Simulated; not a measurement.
# Eu2Ir4, PBE: a self-consistent calculation at fixed positions

Program: an electronic-structure code (development build), plane waves with its own PAW datasets. The cell is a known structure type with other elements put in, then strained and with its atoms displaced. It was generated, and needn't be a real material.

## Input

Lengths are in Å, energies in eV and positions fractional. Keys for the starting density, mixing and convergence are left out.

```yaml
crystal:
  lattice:
    - [-0.039544, 3.987373, 3.924125]
    - [3.831496, 0.005663, 3.878917]
    - [3.835487, 3.946156, 0.001673]
  atoms:
    - { symbol: Eu, position: [0.953522, 0.085195, 0.98687] }
    - { symbol: Eu, position: [0.259344, 0.242222, 0.247077] }
    - { symbol: Ir, position: [0.673109, 0.644812, 0.580188] }
    - { symbol: Ir, position: [0.140137, 0.613051, 0.673506] }
    - { symbol: Ir, position: [0.614721, 0.597222, 0.167788] }
    - { symbol: Ir, position: [0.632182, 0.103322, 0.605868] }
kpoints:
  mp_grid: { grid: [4, 4, 4], shift: [0.5, 0.5, 0.5] }
magnetization:
  spin_polarized: false
scf:
  occupations: { method: fermi_dirac }
  lower_state_search: "off"
hamiltonian:
  pseudopotentials: { kind: paw }
  xc: pbe
basis:
  ecutwfc: 420
```

## Result

- Free energy: -65264.1478 eV per cell, -10877.3580 eV per atom (its zero depends on the PAW datasets)
- Energy extrapolated to zero smearing: -65263.3576 eV per cell
- Valence electrons: 102
- k-points at the start of the run: 32
- Spin: not polarised

Electrons near each atom are the smooth valence density's integral over a sphere (radii in Å: Eu 1.40, Ir 1.40). The spheres may overlap, only waves up to 11 Å⁻¹ are summed, and the values aren't ionic charges.

| Atom | Electrons |
|---|---|
| Eu 1 | 14.89 |
| Eu 2 | 14.81 |
| Ir 3 | 15.99 |
| Ir 4 | 15.88 |
| Ir 5 | 15.98 |
| Ir 6 | 16.00 |

Long-wave Fourier components of the smooth valence density, as its integral over the cell times exp(-iG·r), in electrons:

| h k l | d, Å | Re | Im |
|---|---|---|---|
| 1 0 0 | 4.558 | -5.13 | 11.1 |
| 1 1 1 | 4.496 | -5.60 | -7.49 |
| 0 0 1 | 4.495 | -8.64 | 3.10 |
| 0 1 0 | 4.488 | -6.93 | -0.57 |
| 1 0 1 | 3.964 | 7.22 | 3.64 |
| 1 1 0 | 3.900 | -3.38 | -1.30 |
| 0 1 1 | 3.853 | -3.98 | -5.89 |
| 2 1 1 | 2.797 | 19.3 | 10.4 |
| 1 -1 0 | 2.775 | 14.8 | 6.23 |
| 0 1 -1 | 2.764 | 15.4 | -9.18 |
| 1 0 -1 | 2.756 | 16.4 | -10.2 |
| 1 1 2 | 2.750 | 15.7 | -1.37 |
| 1 2 1 | 2.726 | 15.7 | -6.67 |
| 2 0 1 | 2.397 | 19.9 | 18.8 |

This state isn't known to be the ground state.
